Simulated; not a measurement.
# SbCr2Li3O6, r2SCAN +U: a self-consistent calculation at fixed positions

Program: an electronic-structure code (development build), plane waves with its own PAW datasets. The cell is a known structure type with other elements put in, at an estimated volume. It was generated, and needn't be a real material.

## Input

Lengths are in Å, energies in eV and positions fractional. Keys for the starting density, mixing and convergence are left out.

```yaml
crystal:
  lattice:
    - [2.60854278, 4.51356236, 0.0]
    - [2.60854278, -4.51356236, 0.0]
    - [1.74974862, 0.0, -4.88819414]
  atoms:
    - { symbol: Sb, position: [0.0, 0.0, 0.0] }
    - { symbol: Cr, position: [0.3337, 0.6663, 0.0] }
    - { symbol: Cr, position: [0.6663, 0.3337, 0.0] }
    - { symbol: Li, position: [0.164, 0.836, 0.5] }
    - { symbol: Li, position: [0.836, 0.164, 0.5] }
    - { symbol: Li, position: [0.5, 0.5, 0.5] }
    - { symbol: O, position: [0.7632, 0.7632, 0.771] }
    - { symbol: O, position: [0.2368, 0.2368, 0.229] }
    - { symbol: O, position: [0.4083, 0.0873, 0.7717] }
    - { symbol: O, position: [0.9127, 0.5917, 0.2283] }
    - { symbol: O, position: [0.5917, 0.9127, 0.2283] }
    - { symbol: O, position: [0.0873, 0.4083, 0.7717] }
kpoints:
  mp_grid: { grid: [4, 4, 4], shift: [0.5, 0.5, 0.0] }
magnetization:
  spin_polarized: false
scf:
  occupations: { method: fermi_dirac }
  lower_state_search: "off"
hamiltonian:
  pseudopotentials: { kind: paw }
  xc: r2scan
  hubbard:
    projectors: all-electron-ortho-atomic
    sites: [{ species: Cr, l: d, u_eff: 3.38 }]
basis:
  ecutwfc: 500
```

## Result

- Free energy: -17288.8558 eV per cell, -1440.7380 eV per atom (its zero depends on the PAW datasets)
- Energy extrapolated to zero smearing: -17288.7456 eV per cell
- Valence electrons: 88
- k-points at the start of the run: 22
- Spin: not polarised

Electrons near each atom are the smooth valence density's integral over a sphere (radii in Å: Sb 1.40, Cr 1.40, Li 1.40, O 0.95). The spheres may overlap, only waves up to 11 Å⁻¹ are summed, and the values aren't ionic charges.

| Atom | Electrons |
|---|---|
| Sb 1 | 13.89 |
| Cr 2 | 13.72 |
| Cr 3 | 13.72 |
| Li 4 | 3.07 |
| Li 5 | 3.07 |
| Li 6 | 3.11 |
| O 7 | 5.79 |
| O 8 | 5.79 |
| O 9 | 5.78 |
| O 10 | 5.78 |
| O 11 | 5.78 |
| O 12 | 5.78 |

Eigenvalues of the Hubbard occupation matrices (for one spin):

- Cr 2 3d: 0.16 0.17 0.48 0.61 0.96
- Cr 3 3d: 0.16 0.17 0.48 0.61 0.96

Long-wave Fourier components of the smooth valence density, as its integral over the cell times exp(-iG·r), in electrons:

| h k l | d, Å | Re | Im |
|---|---|---|---|
| 0 0 1 | 4.888 | 32.4 | 0.00 |
| 1 -1 0 | 4.514 | 1.49 | 0.00 |
| 0 1 0 | 4.314 | 0.80 | 0.00 |
| 1 0 0 | 4.314 | 0.80 | 0.00 |
| 0 1 1 | 3.849 | 0.37 | 0.00 |
| 1 0 1 | 3.849 | 0.37 | 0.00 |
| 1 -1 1 | 3.316 | -0.48 | 0.00 |
| 1 -1 -1 | 3.316 | -0.48 | 0.00 |
| 0 1 -1 | 2.844 | -1.27 | 0.00 |
| 1 0 -1 | 2.844 | -1.27 | 0.00 |
| 1 1 1 | 2.569 | 15.2 | 0.00 |
| 1 -2 0 | 2.566 | 20.0 | 0.00 |
| 2 -1 0 | 2.566 | 20.0 | 0.00 |
| 0 1 2 | 2.462 | -1.18 | 0.00 |

A later search on this cell and these settings reached a state 177 meV per atom lower, so the state above isn't the ground state.
